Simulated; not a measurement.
# Si4Mo4Pr2C2, r2SCAN: a self-consistent calculation at fixed positions

Program: an electronic-structure code (development build), plane waves with its own PAW datasets. The cell is a slab in vacuum. It was generated, and needn't be a real material.

## Input

Lengths are in Å, energies in eV and positions fractional. Keys for the starting density, mixing and convergence are left out.

```yaml
crystal:
  lattice:
    - [4.282081, 0.0, 0.0]
    - [-0.149228, -4.331122, 0.0]
    - [0.0, 0.0, 22.044689]
  atoms:
    - { symbol: Si, position: [0.559029, 0.494886, 0.227071] }
    - { symbol: Si, position: [0.636409, 0.475524, 0.482108] }
    - { symbol: Si, position: [0.523593, 0.492641, 0.085387] }
    - { symbol: Si, position: [0.595606, 0.487069, 0.341579] }
    - { symbol: Mo, position: [0.542187, 0.987466, 0.156323] }
    - { symbol: Mo, position: [0.621603, 0.980559, 0.410273] }
    - { symbol: Mo, position: [0.045302, 0.495943, 0.157786] }
    - { symbol: Mo, position: [0.12041, 0.481354, 0.41] }
    - { symbol: Pr, position: [0.014947, 0.000655, 0.026729] }
    - { symbol: Pr, position: [0.076145, 0.982288, 0.284966] }
    - { symbol: C, position: [0.036581, 0.987647, 0.155094] }
    - { symbol: C, position: [0.108031, 0.979545, 0.410687] }
kpoints:
  mp_grid: { grid: [4, 4, 1], shift: [0.0, 0.0, 0.0] }
magnetization:
  spin_polarized: false
scf:
  occupations: { method: fermi_dirac }
  lower_state_search: "off"
hamiltonian:
  pseudopotentials: { kind: paw }
  xc: r2scan
basis:
  ecutwfc: 500
```

## Result

- Free energy: -36825.6702 eV per cell, -3068.8059 eV per atom (its zero depends on the PAW datasets)
- Energy extrapolated to zero smearing: -36825.2731 eV per cell
- Valence electrons: 106
- k-points at the start of the run: 10
- Spin: not polarised

Electrons near each atom are the smooth valence density's integral over a sphere (radii in Å: Si 1.40, Mo 1.40, Pr 1.40, C 1.06). The spheres may overlap, only waves up to 11 Å⁻¹ are summed, and the values aren't ionic charges.

| Atom | Electrons |
|---|---|
| Si 1 | 3.46 |
| Si 2 | 3.11 |
| Si 3 | 3.33 |
| Si 4 | 3.49 |
| Mo 5 | 12.78 |
| Mo 6 | 12.76 |
| Mo 7 | 12.77 |
| Mo 8 | 12.74 |
| Pr 9 | 10.33 |
| Pr 10 | 10.34 |
| C 11 | 3.85 |
| C 12 | 3.82 |

Long-wave Fourier components of the smooth valence density, as its integral over the cell times exp(-iG·r), in electrons:

| h k l | d, Å | Re | Im |
|---|---|---|---|
| 0 0 1 | 22.045 | -1.60 | -67.5 |
| 0 0 2 | 11.022 | 1.94 | 0.37 |
| 0 0 3 | 7.348 | -9.77 | -32.4 |
| 0 0 4 | 5.511 | -20.0 | 23.9 |
| 0 0 5 | 4.409 | 22.9 | 3.91 |
| 0 1 0 | 4.331 | 13.8 | 1.46 |
| 1 0 0 | 4.279 | 13.3 | -3.40 |
| 0 1 1 | 4.250 | 7.78 | -7.99 |
| 0 1 -1 | 4.250 | 4.83 | 8.26 |
| 1 0 1 | 4.201 | 2.44 | -8.13 |
| 1 0 -1 | 4.201 | 9.23 | 6.94 |
| 0 1 2 | 4.031 | 0.58 | -0.61 |
| 0 1 -2 | 4.031 | 0.45 | -1.65 |
| 1 0 2 | 3.989 | 2.16 | 2.86 |

This state isn't known to be the ground state.
